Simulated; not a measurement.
# Ga4YLa, r2SCAN: a self-consistent calculation at fixed positions

Program: an electronic-structure code (development build), plane waves with its own PAW datasets. The cell is a known structure type with other elements put in, at an estimated volume. It was generated, and needn't be a real material.

## Input

Lengths are in Å, energies in eV and positions fractional. Keys for the starting density, mixing and convergence are left out.

```yaml
crystal:
  lattice:
    - [4.591277, 0.0, 0.0]
    - [-2.295638, 3.976164, 0.0]
    - [0.0, 0.0, 7.308519]
  atoms:
    - { symbol: Ga, position: [0.6667, 0.3333, 0.22249] }
    - { symbol: Ga, position: [0.6666, 0.3333, 0.77751] }
    - { symbol: Ga, position: [0.3333, 0.6667, 0.30839] }
    - { symbol: Ga, position: [0.3334, 0.6667, 0.69161] }
    - { symbol: "Y", position: [0.0, 0.0, 0.0] }
    - { symbol: La, position: [0.0, 0.0, 0.5] }
kpoints:
  mp_grid: { grid: [5, 5, 3], shift: [0.0, 0.0, 0.5] }
magnetization:
  spin_polarized: false
scf:
  occupations: { method: fermi_dirac }
  lower_state_search: "off"
hamiltonian:
  pseudopotentials: { kind: paw }
  xc: r2scan
basis:
  ecutwfc: 500
```

## Result

- Free energy: -25289.0085 eV per cell, -4214.8347 eV per atom (its zero depends on the PAW datasets)
- Energy extrapolated to zero smearing: -25288.9417 eV per cell
- Valence electrons: 74
- k-points at the start of the run: 24
- Spin: not polarised

Electrons near each atom are the smooth valence density's integral over a sphere (radii in Å: Ga 1.40, Y 1.40, La 1.40). The spheres may overlap, only waves up to 11 Å⁻¹ are summed, and the values aren't ionic charges.

| Atom | Electrons |
|---|---|
| Ga 1 | 12.02 |
| Ga 2 | 12.02 |
| Ga 3 | 12.08 |
| Ga 4 | 12.08 |
| Y 5 | 8.78 |
| La 6 | 8.35 |

Long-wave Fourier components of the smooth valence density, as its integral over the cell times exp(-iG·r), in electrons:

| h k l | d, Å | Re | Im |
|---|---|---|---|
| 0 0 1 | 7.309 | -4.18 | 0.00 |
| 0 1 0 | 3.976 | -8.02 | -0.07 |
| 1 0 0 | 3.976 | -8.03 | 0.07 |
| 1 -1 0 | 3.976 | -8.03 | -0.07 |
| 0 0 2 | 3.654 | -22.2 | 0.00 |
| 0 1 1 | 3.493 | 2.90 | -9.06 |
| 0 1 -1 | 3.493 | 2.90 | -9.06 |
| 1 0 1 | 3.493 | 2.90 | 9.05 |
| 1 0 -1 | 3.493 | 2.90 | 9.07 |
| 1 -1 1 | 3.493 | 2.90 | -9.05 |
| 1 -1 -1 | 3.493 | 2.90 | -9.07 |
| 0 1 2 | 2.691 | 22.0 | 2.89 |
| 0 1 -2 | 2.691 | 22.0 | 2.89 |
| 1 0 2 | 2.691 | 22.0 | -2.89 |

This state isn't known to be the ground state.
